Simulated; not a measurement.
# PdAg4, PBE: a self-consistent calculation at fixed positions

Program: an electronic-structure code (development build), plane waves with its own PAW datasets. The cell is a known structure type with other elements put in, then strained and with its atoms displaced. It was generated, and needn't be a real material.

## Input

Lengths are in Å, energies in eV and positions fractional. Keys for the starting density, mixing and convergence are left out.

```yaml
crystal:
  lattice:
    - [-0.011605, 3.346966, 0.01633]
    - [4.96164, -0.017574, -0.00358]
    - [2.478907, 1.63783, -5.469924]
  atoms:
    - { symbol: Pd, position: [0.983238, 0.051497, 0.001497] }
    - { symbol: Ag, position: [0.332765, 0.856176, 0.298137] }
    - { symbol: Ag, position: [0.617618, 0.105372, 0.721411] }
    - { symbol: Ag, position: [0.342363, 0.368495, 0.280082] }
    - { symbol: Ag, position: [0.683153, 0.660261, 0.691971] }
kpoints:
  mp_grid: { grid: [6, 4, 4], shift: [0.0, 0.0, 0.0] }
magnetization:
  spin_polarized: false
scf:
  occupations: { method: fermi_dirac }
  lower_state_search: "off"
hamiltonian:
  pseudopotentials: { kind: paw }
  xc: pbe
basis:
  ecutwfc: 420
```

## Result

- Free energy: -37330.0430 eV per cell, -7466.0086 eV per atom (its zero depends on the PAW datasets)
- Energy extrapolated to zero smearing: -37330.0072 eV per cell
- Valence electrons: 94
- k-points at the start of the run: 52
- Spin: not polarised

Electrons near each atom are the smooth valence density's integral over a sphere (radii in Å: Pd 1.40, Ag 1.40). The spheres may overlap, only waves up to 11 Å⁻¹ are summed, and the values aren't ionic charges.

| Atom | Electrons |
|---|---|
| Pd 1 | 17.79 |
| Ag 2 | 18.58 |
| Ag 3 | 18.62 |
| Ag 4 | 18.08 |
| Ag 5 | 18.19 |

Long-wave Fourier components of the smooth valence density, as its integral over the cell times exp(-iG·r), in electrons:

| h k l | d, Å | Re | Im |
|---|---|---|---|
| 0 0 1 | 5.476 | -1.27 | -0.46 |
| 0 1 1 | 4.522 | 11.3 | -3.80 |
| 0 1 0 | 4.517 | 17.0 | -0.28 |
| 1 0 0 | 3.209 | -16.7 | -0.26 |
| 1 0 1 | 3.192 | -22.5 | -0.48 |
| 0 1 2 | 2.942 | 10.3 | -1.81 |
| 0 1 -1 | 2.939 | 12.8 | -11.5 |
| 1 -1 0 | 2.784 | 9.85 | 3.96 |
| 1 1 1 | 2.766 | 11.1 | -9.40 |
| 0 0 2 | 2.738 | -29.5 | -1.14 |
| 1 -1 -1 | 2.490 | 7.31 | 5.58 |
| 0 2 1 | 2.481 | 49.6 | -4.22 |
| 1 0 -1 | 2.479 | 49.4 | 1.81 |
| 1 1 0 | 2.476 | 3.12 | 0.02 |

This state isn't known to be the ground state.
